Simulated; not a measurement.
# Mn2O4, PBE: a self-consistent calculation at fixed positions

Program: an electronic-structure code (development build), plane waves with its own PAW datasets. The cell is a known structure type with other elements put in, at an estimated volume. It was generated, and needn't be a real material.

## Input

Lengths are in Å, energies in eV and positions fractional. Keys for the starting density, mixing and convergence are left out.

```yaml
crystal:
  lattice:
    - [4.39040486, 0.0, 0.0]
    - [0.0, 4.39040486, 0.0]
    - [0.0, 0.0, 2.88604]
  atoms:
    - { symbol: Mn, position: [0.0, 0.0, 0.0], spin: 3.0 }
    - { symbol: Mn, position: [0.5, 0.5, 0.5], spin: 3.0 }
    - { symbol: O, position: [0.304, 0.304, 0.0] }
    - { symbol: O, position: [0.696, 0.696, 0.0] }
    - { symbol: O, position: [0.804, 0.196, 0.5] }
    - { symbol: O, position: [0.196, 0.804, 0.5] }
kpoints:
  mp_grid: { grid: [4, 4, 6], shift: [0.0, 0.0, 0.5] }
magnetization:
  spin_polarized: true
scf:
  occupations: { method: fermi_dirac, width: 0.0385 }
hamiltonian:
  pseudopotentials: { kind: paw }
  xc: pbe
basis:
  ecutwfc: 420
```

## Result

- Free energy: -10067.6348 eV per cell, -1677.9391 eV per atom (its zero depends on the PAW datasets)
- Energy extrapolated to zero smearing: -10067.6321 eV per cell
- Valence electrons: 54
- k-points at the start of the run: 48 (the crystal's symmetry wasn't imposed)
- Spin: collinear
- Total spin moment of the cell: about 0.0 μB

Electrons near each atom are the smooth valence density's integral over a sphere (radii in Å: Mn 1.40, O 0.95). The spheres may overlap, only waves up to 11 Å⁻¹ are summed, and the values aren't ionic charges. The spin moments are the program's own, from other spheres that don't overlap.

| Atom | Electrons | Spin moment, μB |
|---|---|---|
| Mn 1 | 15.93 | -2.22 |
| Mn 2 | 15.93 | 2.22 |
| O 3 | 5.73 | 0.04 |
| O 4 | 5.73 | 0.04 |
| O 5 | 5.73 | -0.04 |
| O 6 | 5.73 | -0.04 |

Long-wave Fourier components of the smooth valence density, as its integral over the cell times exp(-iG·r), in electrons:

| h k l | d, Å | Re | Im |
|---|---|---|---|
| 1 1 0 | 3.104 | 22.7 | 0.00 |
| 1 -1 0 | 3.104 | 22.7 | 0.00 |
| 0 1 1 | 2.412 | 12.6 | 0.00 |
| 0 1 -1 | 2.412 | 12.6 | 0.00 |
| 1 0 1 | 2.412 | 12.6 | 0.00 |
| 1 0 -1 | 2.412 | 12.6 | 0.00 |
| 0 2 0 | 2.195 | 5.79 | 0.00 |
| 2 0 0 | 2.195 | 5.79 | 0.00 |
| 1 1 1 | 2.114 | -11.5 | 0.00 |
| 1 1 -1 | 2.114 | -11.5 | 0.00 |
| 1 -1 1 | 2.114 | 11.5 | 0.00 |
| 1 -1 -1 | 2.114 | 11.5 | 0.00 |
| 1 2 0 | 1.963 | 6.98 | 0.00 |
| 1 -2 0 | 1.963 | -6.98 | 0.00 |

This state isn't known to be the ground state.
